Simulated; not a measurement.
# Ir3S2Sn2, a composed functional: a self-consistent calculation at fixed positions

Program: an electronic-structure code (development build), plane waves with its own PAW datasets. The cell is a known structure type with other elements put in, then strained and with its atoms displaced. It was generated, and needn't be a real material.

## Input

Lengths are in Å, energies in eV and positions fractional. Keys for the starting density, mixing and convergence are left out.

```yaml
crystal:
  lattice:
    - [2.829456, 4.848416, 0.003135]
    - [-2.773148, 4.815907, 0.053983]
    - [-0.060301, -3.194503, 4.554145]
  atoms:
    - { symbol: Ir, position: [0.023002, 0.998518, 0.507224] }
    - { symbol: Ir, position: [0.491313, 0.015246, 0.496568] }
    - { symbol: Ir, position: [0.010036, 0.489077, 0.502367] }
    - { symbol: S, position: [0.278702, 0.287572, 0.844569] }
    - { symbol: S, position: [0.719793, 0.709159, 0.135802] }
    - { symbol: Sn, position: [0.511014, 0.504517, 0.500302] }
    - { symbol: Sn, position: [0.001134, 0.002731, 0.002982] }
kpoints:
  mp_grid: { grid: [4, 4, 4], shift: [0.0, 0.5, 0.0] }
magnetization:
  spin_polarized: false
scf:
  occupations: { method: gaussian, width: 0.292 }
  lower_state_search: "off"
hamiltonian:
  pseudopotentials: { kind: paw }
  xc:
    exchange: { pbe: { weight: 1.0, kappa: 0.855, mu: 0.219 } }
    correlation: pbesol
basis:
  ecutwfc: 420
```

## Result

- Free energy: -49733.5127 eV per cell, -7104.7875 eV per atom (its zero depends on the PAW datasets)
- Energy extrapolated to zero smearing: -49733.4590 eV per cell
- Valence electrons: 91
- k-points at the start of the run: 32
- Spin: not polarised

Electrons near each atom are the smooth valence density's integral over a sphere (radii in Å: Ir 1.40, S 1.32, Sn 1.40). The spheres may overlap, only waves up to 11 Å⁻¹ are summed, and the values aren't ionic charges.

| Atom | Electrons |
|---|---|
| Ir 1 | 16.35 |
| Ir 2 | 16.29 |
| Ir 3 | 16.42 |
| S 4 | 5.98 |
| S 5 | 5.60 |
| Sn 6 | 12.30 |
| Sn 7 | 12.29 |

Long-wave Fourier components of the smooth valence density, as its integral over the cell times exp(-iG·r), in electrons:

| h k l | d, Å | Re | Im |
|---|---|---|---|
| 0 1 0 | 4.580 | 11.3 | -1.96 |
| 1 0 0 | 4.576 | 11.7 | -2.84 |
| 0 0 1 | 4.572 | -34.9 | 0.65 |
| 1 1 -1 | 4.540 | 11.5 | 1.66 |
| 1 0 -1 | 3.990 | 0.96 | 2.08 |
| 1 1 0 | 3.972 | 0.64 | -2.57 |
| 0 1 -1 | 3.905 | 0.86 | 1.91 |
| 0 1 1 | 2.824 | 8.87 | 1.28 |
| 2 1 -1 | 2.807 | 10.6 | 0.34 |
| 1 -1 0 | 2.801 | 10.5 | -1.87 |
| 1 0 1 | 2.791 | 9.10 | 2.70 |
| 1 1 -2 | 2.781 | 8.77 | -0.94 |
| 1 2 -1 | 2.778 | 10.2 | -2.82 |
| 1 -1 -1 | 2.408 | 9.87 | 1.22 |

This state isn't known to be the ground state.
